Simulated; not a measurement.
# Mn2Cs2S4, PBE with spin-orbit coupling: a self-consistent calculation at fixed positions

Program: an electronic-structure code (development build), plane waves with its own PAW datasets. The cell is a known structure type with other elements put in, at an estimated volume. It was generated, and needn't be a real material.

## Input

Lengths are in Å, energies in eV and positions fractional. Keys for the starting density, mixing and convergence are left out.

```yaml
crystal:
  lattice:
    - [3.67602755, 5.94126714, 0.0]
    - [3.67602755, -5.94126714, 0.0]
    - [2.10013776, 0.0, -5.14624477]
  atoms:
    - { symbol: Mn, position: [0.0, 0.0, 0.75], spin: 4.5, spin_axis: [-0.56356, 0.54893, -0.61731] }
    - { symbol: Mn, position: [0.0, 0.0, 0.25], spin: 4.5, spin_axis: [-0.53553, 0.83035, -0.15404] }
    - { symbol: Cs, position: [0.354, 0.646, 0.75] }
    - { symbol: Cs, position: [0.646, 0.354, 0.25] }
    - { symbol: S, position: [0.299, 0.079, 0.93] }
    - { symbol: S, position: [0.921, 0.701, 0.57] }
    - { symbol: S, position: [0.701, 0.921, 0.07] }
    - { symbol: S, position: [0.079, 0.299, 0.43] }
kpoints:
  mp_grid: { grid: [3, 3, 4], shift: [0.5, 0.5, 0.5] }
magnetization:
  noncollinear: true
  spin_orbit: true
scf:
  occupations: { method: cold, width: 0.1359 }
hamiltonian:
  pseudopotentials: { kind: paw_fr }
  xc: pbe
basis:
  ecutwfc: 420
```

## Result

- Free energy: -22763.3470 eV per cell, -2845.4184 eV per atom (its zero depends on the PAW datasets)
- Energy extrapolated to zero smearing: -22763.3494 eV per cell
- Valence electrons: 72
- k-points at the start of the run: 36
- Spin: spinor wavefunctions
- Total spin moment of the cell: about (0.3, 3.1, 0.2) μB

Electrons near each atom are the smooth valence density's integral over a sphere (radii in Å: Mn 1.40, Cs 1.40, S 1.32). The spheres may overlap, only waves up to 11 Å⁻¹ are summed, and the values aren't ionic charges. The spin moments are the program's own, under a smooth weight round each atom that overlaps its neighbours', so an atom can show some of a neighbour's spin and they needn't add up to the total.

| Atom | Electrons | Spin moment (x, y, z), μB |
|---|---|---|
| Mn 1 | 14.62 | 2.39, 1.05, 0.64 |
| Mn 2 | 14.62 | -2.15, 1.53, -0.48 |
| Cs 3 | 6.70 | 0.00, 0.01, 0.00 |
| Cs 4 | 6.70 | 0.00, 0.01, 0.00 |
| S 5 | 5.34 | -0.02, 0.04, 0.00 |
| S 6 | 5.34 | -0.02, 0.04, -0.01 |
| S 7 | 5.34 | 0.02, 0.03, 0.01 |
| S 8 | 5.34 | 0.02, 0.03, 0.01 |

Long-wave Fourier components of the smooth valence density, as its integral over the cell times exp(-iG·r), in electrons:

| h k l | d, Å | Re | Im |
|---|---|---|---|
| 1 -1 0 | 5.941 | 27.1 | 0.00 |
| 0 1 0 | 5.907 | 24.5 | 0.00 |
| 1 0 0 | 5.907 | 24.5 | 0.00 |
| 0 1 1 | 4.722 | -1.13 | 0.00 |
| 1 0 1 | 4.722 | 1.13 | 0.00 |
| 1 -1 1 | 3.890 | -2.52 | 0.00 |
| 1 -1 -1 | 3.890 | 2.52 | 0.00 |
| 1 -2 0 | 3.424 | 26.8 | 0.00 |
| 2 -1 0 | 3.424 | 26.8 | 0.00 |
| 1 1 0 | 3.404 | 20.5 | 0.00 |
| 0 1 -1 | 3.371 | 13.9 | 0.00 |
| 1 0 -1 | 3.371 | -13.9 | 0.00 |
| 1 -2 -1 | 3.139 | 4.32 | 0.00 |
| 2 -1 1 | 3.139 | -4.32 | 0.00 |

This state isn't known to be the ground state.
